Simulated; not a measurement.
# Fe2HoSi2, r2SCAN: a self-consistent calculation at fixed positions

Program: an electronic-structure code (development build), plane waves with its own PAW datasets. The cell is a known structure type with other elements put in, then strained and with its atoms displaced. It was generated, and needn't be a real material.

## Input

Lengths are in Å, energies in eV and positions fractional. Keys for the starting density, mixing and convergence are left out.

```yaml
crystal:
  lattice:
    - [-0.022777, 4.123623, -0.000133]
    - [4.05452, -0.022777, 0.036061]
    - [1.972251, 2.050583, -5.006689]
  atoms:
    - { symbol: Fe, position: [0.746856, 0.278254, 0.478969] }
    - { symbol: Fe, position: [0.241861, 0.732558, 0.496791] }
    - { symbol: Ho, position: [0.029009, 0.019075, 0.975764] }
    - { symbol: Si, position: [0.368275, 0.368854, 0.194836] }
    - { symbol: Si, position: [0.593923, 0.628153, 0.788592] }
kpoints:
  mp_grid: { grid: [5, 5, 4], shift: [0.0, 0.0, 0.5] }
magnetization:
  spin_polarized: false
scf:
  occupations: { method: fermi_dirac, width: 0.0901 }
  lower_state_search: standard
hamiltonian:
  pseudopotentials: { kind: paw }
  xc: r2scan
basis:
  ecutwfc: 500
```

## Result

- Free energy: -21577.2260 eV per cell, -4315.4452 eV per atom (its zero depends on the PAW datasets)
- Energy extrapolated to zero smearing: -21576.9815 eV per cell
- Valence electrons: 61
- k-points at the start of the run: 50
- Spin: not polarised

Electrons near each atom are the smooth valence density's integral over a sphere (radii in Å: Fe 1.40, Ho 1.40, Si 1.40). The spheres may overlap, only waves up to 11 Å⁻¹ are summed, and the values aren't ionic charges.

| Atom | Electrons |
|---|---|
| Fe 1 | 15.58 |
| Fe 2 | 15.57 |
| Ho 3 | 18.90 |
| Si 4 | 3.78 |
| Si 5 | 3.76 |

Long-wave Fourier components of the smooth valence density, as its integral over the cell times exp(-iG·r), in electrons:

| h k l | d, Å | Re | Im |
|---|---|---|---|
| 0 0 1 | 5.024 | -9.29 | 0.59 |
| 1 0 0 | 3.815 | 12.9 | -3.18 |
| 1 0 1 | 3.815 | 13.5 | -0.92 |
| 0 1 0 | 3.783 | 9.21 | -1.77 |
| 0 1 1 | 3.737 | 14.4 | 0.39 |
| 1 -1 0 | 2.907 | -7.06 | -2.16 |
| 1 1 1 | 2.875 | -7.34 | -3.35 |
| 0 1 -1 | 2.605 | 16.5 | -3.75 |
| 1 0 -1 | 2.600 | 10.4 | -3.89 |
| 1 0 2 | 2.600 | 10.3 | 1.17 |
| 0 1 2 | 2.560 | 11.3 | 2.14 |
| 1 -1 1 | 2.530 | 32.0 | 4.01 |
| 0 0 2 | 2.512 | 30.3 | 6.50 |
| 1 1 0 | 2.509 | 31.4 | -3.47 |

This state isn't known to be the ground state.
